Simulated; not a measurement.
# La2Be2Si2, PBE: a self-consistent calculation at fixed positions

Program: an electronic-structure code (development build), plane waves with its own PAW datasets. The cell is a known structure type with other elements put in, at an estimated volume. It was generated, and needn't be a real material.

## Input

Lengths are in Å, energies in eV and positions fractional. Keys for the starting density, mixing and convergence are left out.

```yaml
crystal:
  lattice:
    - [4.124199, 0.0, 0.0]
    - [-2.062099, 3.571665, 0.0]
    - [0.0, 0.0, 7.542699]
  atoms:
    - { symbol: La, position: [0.0, 0.0, 0.0096] }
    - { symbol: La, position: [0.0, 0.0, 0.5096] }
    - { symbol: Be, position: [0.3333, 0.6667, 0.25] }
    - { symbol: Be, position: [0.6666, 0.3333, 0.75] }
    - { symbol: Si, position: [0.3333, 0.6667, 0.7773] }
    - { symbol: Si, position: [0.6666, 0.3333, 0.2773] }
kpoints:
  mp_grid: { grid: [5, 5, 3], shift: [0.0, 0.0, 0.0] }
magnetization:
  spin_polarized: false
scf:
  occupations: { method: fermi_dirac, width: 0.0306 }
  lower_state_search: "off"
hamiltonian:
  pseudopotentials: { kind: paw }
  xc: pbe
basis:
  ecutwfc: 420
```

## Result

- Free energy: -13959.5889 eV per cell, -2326.5981 eV per atom (its zero depends on the PAW datasets)
- Energy extrapolated to zero smearing: -13959.5757 eV per cell
- Valence electrons: 34
- k-points at the start of the run: 24
- Spin: not polarised

Electrons near each atom are the smooth valence density's integral over a sphere (radii in Å: La 1.40, Be 1.31, Si 1.40). The spheres may overlap, only waves up to 11 Å⁻¹ are summed, and the values aren't ionic charges.

| Atom | Electrons |
|---|---|
| La 1 | 8.35 |
| La 2 | 8.35 |
| Be 3 | 1.92 |
| Be 4 | 1.92 |
| Si 5 | 3.48 |
| Si 6 | 3.48 |

Long-wave Fourier components of the smooth valence density, as its integral over the cell times exp(-iG·r), in electrons:

| h k l | d, Å | Re | Im |
|---|---|---|---|
| 0 0 2 | 3.771 | 5.90 | -0.11 |
| 0 1 0 | 3.572 | 7.87 | 0.00 |
| 1 0 0 | 3.572 | 7.87 | 0.00 |
| 1 -1 0 | 3.572 | 7.87 | 0.00 |
| 0 1 1 | 3.228 | -1.11 | 0.43 |
| 0 1 -1 | 3.228 | 1.11 | 0.43 |
| 1 0 1 | 3.228 | 1.11 | -0.43 |
| 1 0 -1 | 3.228 | -1.11 | -0.43 |
| 1 -1 1 | 3.228 | -1.11 | 0.43 |
| 1 -1 -1 | 3.228 | 1.11 | 0.43 |
| 0 1 2 | 2.593 | 6.88 | -0.95 |
| 0 1 -2 | 2.593 | 6.88 | 0.95 |
| 1 0 2 | 2.593 | 6.88 | -0.95 |
| 1 0 -2 | 2.593 | 6.88 | 0.95 |

This state isn't known to be the ground state.
